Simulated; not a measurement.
# MgZr7O16, PBEsol +U: a self-consistent calculation at fixed positions

Program: an electronic-structure code (development build), plane waves with its own PAW datasets. The cell is a crystal's, with a point defect. It was generated, and needn't be a real material.

## Input

Lengths are in Å, energies in eV and positions fractional. Keys for the starting density, mixing and convergence are left out.

```yaml
crystal:
  lattice:
    - [0.0, 5.05789115, 5.05789115]
    - [5.05789115, 0.0, 5.05789115]
    - [5.05789115, 5.05789115, 0.0]
  atoms:
    - { symbol: Mg, position: [0.0, 0.0, 0.0] }
    - { symbol: Zr, position: [0.0, 0.0, 0.5] }
    - { symbol: Zr, position: [0.0, 0.5, 0.0] }
    - { symbol: Zr, position: [0.0, 0.5, 0.5] }
    - { symbol: Zr, position: [0.5, 0.0, 0.0] }
    - { symbol: Zr, position: [0.5, 0.0, 0.5] }
    - { symbol: Zr, position: [0.5, 0.5, 0.0] }
    - { symbol: Zr, position: [0.5, 0.5, 0.5] }
    - { symbol: O, position: [0.125, 0.125, 0.125], spin: 1.0 }
    - { symbol: O, position: [0.125, 0.125, 0.625] }
    - { symbol: O, position: [0.125, 0.625, 0.125] }
    - { symbol: O, position: [0.125, 0.625, 0.625] }
    - { symbol: O, position: [0.625, 0.125, 0.125] }
    - { symbol: O, position: [0.625, 0.125, 0.625] }
    - { symbol: O, position: [0.625, 0.625, 0.125] }
    - { symbol: O, position: [0.625, 0.625, 0.625] }
    - { symbol: O, position: [0.375, 0.375, 0.375] }
    - { symbol: O, position: [0.375, 0.375, 0.875] }
    - { symbol: O, position: [0.375, 0.875, 0.375] }
    - { symbol: O, position: [0.375, 0.875, 0.875], spin: 1.0 }
    - { symbol: O, position: [0.875, 0.375, 0.375] }
    - { symbol: O, position: [0.875, 0.375, 0.875] }
    - { symbol: O, position: [0.875, 0.875, 0.375] }
    - { symbol: O, position: [0.875, 0.875, 0.875] }
kpoints:
  mp_grid: { grid: [3, 3, 3], shift: [0.0, 0.0, 0.0] }
magnetization:
  spin_polarized: true
scf:
  occupations: { method: fermi_dirac }
hamiltonian:
  pseudopotentials: { kind: paw }
  xc: pbesol
  hubbard:
    projectors: all-electron-ortho-atomic
    sites: [{ species: O, l: p, u_eff: 5.2 }]
basis:
  ecutwfc: 420
```

## Result

- Free energy: -39786.5634 eV per cell, -1657.7735 eV per atom (its zero depends on the PAW datasets)
- Energy extrapolated to zero smearing: -39786.4628 eV per cell
- Valence electrons: 190
- k-points at the start of the run: 8
- Spin: collinear
- Total spin moment of the cell: about 1.9 μB

Electrons near each atom are the smooth valence density's integral over a sphere (radii in Å: Mg 1.40, Zr 1.40, O 0.95). The spheres may overlap, only waves up to 11 Å⁻¹ are summed, and the values aren't ionic charges. The spin moments are the program's own, from other spheres that don't overlap.

| Atom | Electrons | Spin moment, μB |
|---|---|---|
| Mg 1 | 9.37 | 0.00 |
| Zr 2 | 10.13 | -0.02 |
| Zr 3 | 10.13 | -0.02 |
| Zr 4 | 10.13 | -0.02 |
| Zr 5 | 10.13 | -0.02 |
| Zr 6 | 10.13 | -0.02 |
| Zr 7 | 10.13 | -0.02 |
| Zr 8 | 10.14 | -0.01 |
| O 9 | 5.77 | 0.22 |
| O 10 | 5.77 | 0.22 |
| O 11 | 5.77 | 0.22 |
| O 12 | 5.85 | 0.05 |
| O 13 | 5.77 | 0.22 |
| O 14 | 5.85 | 0.05 |
| O 15 | 5.85 | 0.05 |
| O 16 | 5.85 | 0.05 |
| O 17 | 5.85 | 0.05 |
| O 18 | 5.85 | 0.05 |
| O 19 | 5.85 | 0.05 |
| O 20 | 5.77 | 0.22 |
| O 21 | 5.85 | 0.05 |
| O 22 | 5.77 | 0.22 |
| O 23 | 5.77 | 0.22 |
| O 24 | 5.77 | 0.22 |

Long-wave Fourier components of the smooth valence density, as its integral over the cell times exp(-iG·r), in electrons:

| h k l | d, Å | Re | Im |
|---|---|---|---|
| 0 0 1 | 5.840 | -0.60 | 0.00 |
| 0 1 0 | 5.840 | -0.60 | 0.00 |
| 1 0 0 | 5.840 | -0.60 | 0.00 |
| 1 1 1 | 5.840 | -0.60 | 0.00 |
| 0 1 1 | 5.058 | -0.26 | 0.00 |
| 1 0 1 | 5.058 | -0.26 | 0.00 |
| 1 1 0 | 5.058 | -0.26 | 0.00 |
| 1 2 1 | 3.576 | 0.68 | 0.00 |
| 2 1 1 | 3.576 | 0.68 | 0.00 |
| 0 1 -1 | 3.576 | 0.68 | 0.00 |
| 1 0 -1 | 3.576 | 0.68 | 0.00 |
| 1 1 2 | 3.576 | 0.68 | 0.00 |
| 1 -1 0 | 3.576 | 0.68 | 0.00 |
| 0 1 2 | 3.050 | 1.28 | 0.00 |

This state isn't known to be the ground state.
